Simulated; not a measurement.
# SbPd2, PBE with spin-orbit coupling: a self-consistent calculation at fixed positions

Program: an electronic-structure code (development build), plane waves with its own PAW datasets. The cell is a known structure type with other elements put in, at an estimated volume. It was generated, and needn't be a real material.

## Input

Lengths are in Å, energies in eV and positions fractional. Keys for the starting density, mixing and convergence are left out.

```yaml
crystal:
  lattice:
    - [3.40162731, 0.0, 0.0]
    - [-1.70081415, 2.94589665, 0.0]
    - [0.0, 0.0, 5.48163015]
  atoms:
    - { symbol: Sb, position: [0.0, 0.0, 0.0] }
    - { symbol: Pd, position: [0.3333, 0.6667, 0.2492], spin: 1, spin_axis: [0.0, 0.0, 1.0] }
    - { symbol: Pd, position: [0.6667, 0.3333, 0.7508], spin: 1, spin_axis: [0.0, 0.0, 1.0] }
kpoints:
  mp_grid: { grid: [6, 6, 4], shift: [0.0, 0.0, 0.5] }
magnetization:
  noncollinear: true
  spin_orbit: true
scf:
  occupations: { method: fermi_dirac }
hamiltonian:
  pseudopotentials: { kind: paw_fr }
  xc: pbe
basis:
  ecutwfc: 420
```

## Result

- Free energy: -20434.9059 eV per cell, -6811.6353 eV per atom (its zero depends on the PAW datasets)
- Energy extrapolated to zero smearing: -20434.8849 eV per cell
- Valence electrons: 51
- k-points at the start of the run: 42
- Spin: spinor wavefunctions, with every site's spin moment under 0.01 μB

Electrons near each atom are the smooth valence density's integral over a sphere (radii in Å: Sb 1.40, Pd 1.40). The spheres may overlap, only waves up to 11 Å⁻¹ are summed, and the values aren't ionic charges.

| Atom | Electrons |
|---|---|
| Sb 1 | 14.00 |
| Pd 2 | 17.65 |
| Pd 3 | 17.65 |

Long-wave Fourier components of the smooth valence density, as its integral over the cell times exp(-iG·r), in electrons:

| h k l | d, Å | Re | Im |
|---|---|---|---|
| 0 0 1 | 5.482 | 12.6 | 0.00 |
| 0 1 0 | 2.946 | -2.71 | 0.00 |
| 1 0 0 | 2.946 | -2.71 | 0.00 |
| 1 -1 0 | 2.946 | -2.73 | 0.00 |
| 0 0 2 | 2.741 | -13.4 | 0.00 |
| 0 1 1 | 2.595 | 25.4 | 0.00 |
| 0 1 -1 | 2.595 | -10.1 | 0.00 |
| 1 0 1 | 2.595 | -10.1 | 0.00 |
| 1 0 -1 | 2.595 | 25.4 | 0.00 |
| 1 -1 1 | 2.595 | 25.4 | 0.00 |
| 1 -1 -1 | 2.595 | -10.1 | 0.00 |
| 0 1 2 | 2.007 | 13.6 | 0.00 |
| 0 1 -2 | 2.007 | 13.0 | 0.00 |
| 1 0 2 | 2.007 | 13.0 | 0.00 |

This state isn't known to be the ground state.
